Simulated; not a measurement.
# S8PbMo6, r2SCAN: a self-consistent calculation at fixed positions

Program: an electronic-structure code (development build), plane waves with its own PAW datasets. The cell is strained, with displaced atoms. It was generated, and needn't be a real material.

## Input

Lengths are in Å, energies in eV and positions fractional. Keys for the starting density, mixing and convergence are left out.

```yaml
crystal:
  lattice:
    - [4.661494, 2.754928, 3.916023]
    - [-4.553757, 2.703144, 3.822163]
    - [0.009022, -5.472809, 3.879346]
  atoms:
    - { symbol: S, position: [0.219016, 0.247645, 0.245086] }
    - { symbol: S, position: [0.767097, 0.753836, 0.753673] }
    - { symbol: S, position: [0.389828, 0.121159, 0.7516] }
    - { symbol: S, position: [0.730866, 0.393684, 0.11508] }
    - { symbol: S, position: [0.129093, 0.75277, 0.384117] }
    - { symbol: S, position: [0.631197, 0.857561, 0.247946] }
    - { symbol: S, position: [0.248506, 0.59484, 0.87561] }
    - { symbol: S, position: [0.887947, 0.259587, 0.612005] }
    - { symbol: Pb, position: [0.993771, 0.990037, 0.996359] }
    - { symbol: Mo, position: [0.231214, 0.40429, 0.562745] }
    - { symbol: Mo, position: [0.562292, 0.247717, 0.414154] }
    - { symbol: Mo, position: [0.413419, 0.566424, 0.250174] }
    - { symbol: Mo, position: [0.758777, 0.594158, 0.426498] }
    - { symbol: Mo, position: [0.430194, 0.772115, 0.588761] }
    - { symbol: Mo, position: [0.581506, 0.437224, 0.776881] }
kpoints:
  mp_grid: { grid: [3, 3, 3], shift: [0.0, 0.5, 0.0] }
magnetization:
  spin_polarized: false
scf:
  occupations: { method: fermi_dirac }
  lower_state_search: "off"
hamiltonian:
  pseudopotentials: { kind: paw }
  xc: r2scan
basis:
  ecutwfc: 500
```

## Result

- Free energy: -48983.9067 eV per cell, -3265.5938 eV per atom (its zero depends on the PAW datasets)
- Energy extrapolated to zero smearing: -48983.8251 eV per cell
- Valence electrons: 146
- k-points at the start of the run: 14
- Spin: not polarised

Electrons near each atom are the smooth valence density's integral over a sphere (radii in Å: S 1.32, Pb 1.40, Mo 1.40). The spheres may overlap, only waves up to 11 Å⁻¹ are summed, and the values aren't ionic charges.

| Atom | Electrons |
|---|---|
| S 1 | 5.48 |
| S 2 | 5.50 |
| S 3 | 5.47 |
| S 4 | 5.51 |
| S 5 | 5.48 |
| S 6 | 5.57 |
| S 7 | 5.44 |
| S 8 | 5.42 |
| Pb 9 | 11.79 |
| Mo 10 | 12.92 |
| Mo 11 | 12.83 |
| Mo 12 | 13.03 |
| Mo 13 | 12.99 |
| Mo 14 | 12.80 |
| Mo 15 | 12.80 |

Long-wave Fourier components of the smooth valence density, as the integral over the cell of the density times exp(-iG·r), in electrons:

| h k l | d, Å | Re | Im |
|---|---|---|---|
| 0 0 1 | 6.708 | -29.0 | -0.35 |
| 1 0 0 | 6.680 | -28.5 | -0.22 |
| 0 1 0 | 6.529 | -30.1 | 0.95 |
| 1 0 1 | 4.742 | 20.9 | 2.42 |
| 1 1 0 | 4.734 | 19.5 | 0.04 |
| 1 0 -1 | 4.725 | 17.0 | 2.07 |
| 0 1 -1 | 4.679 | 16.6 | -1.41 |
| 0 1 1 | 4.678 | 20.8 | 1.67 |
| 1 -1 0 | 4.607 | 21.5 | -0.11 |
| 1 1 1 | 3.872 | 18.6 | 0.82 |
| 1 1 -1 | 3.864 | 11.8 | 2.47 |
| 1 -1 1 | 3.802 | 10.1 | -3.28 |
| 1 -1 -1 | 3.793 | 9.78 | 0.31 |
| 0 0 2 | 3.354 | -0.49 | 3.86 |

This state isn't known to be the ground state.
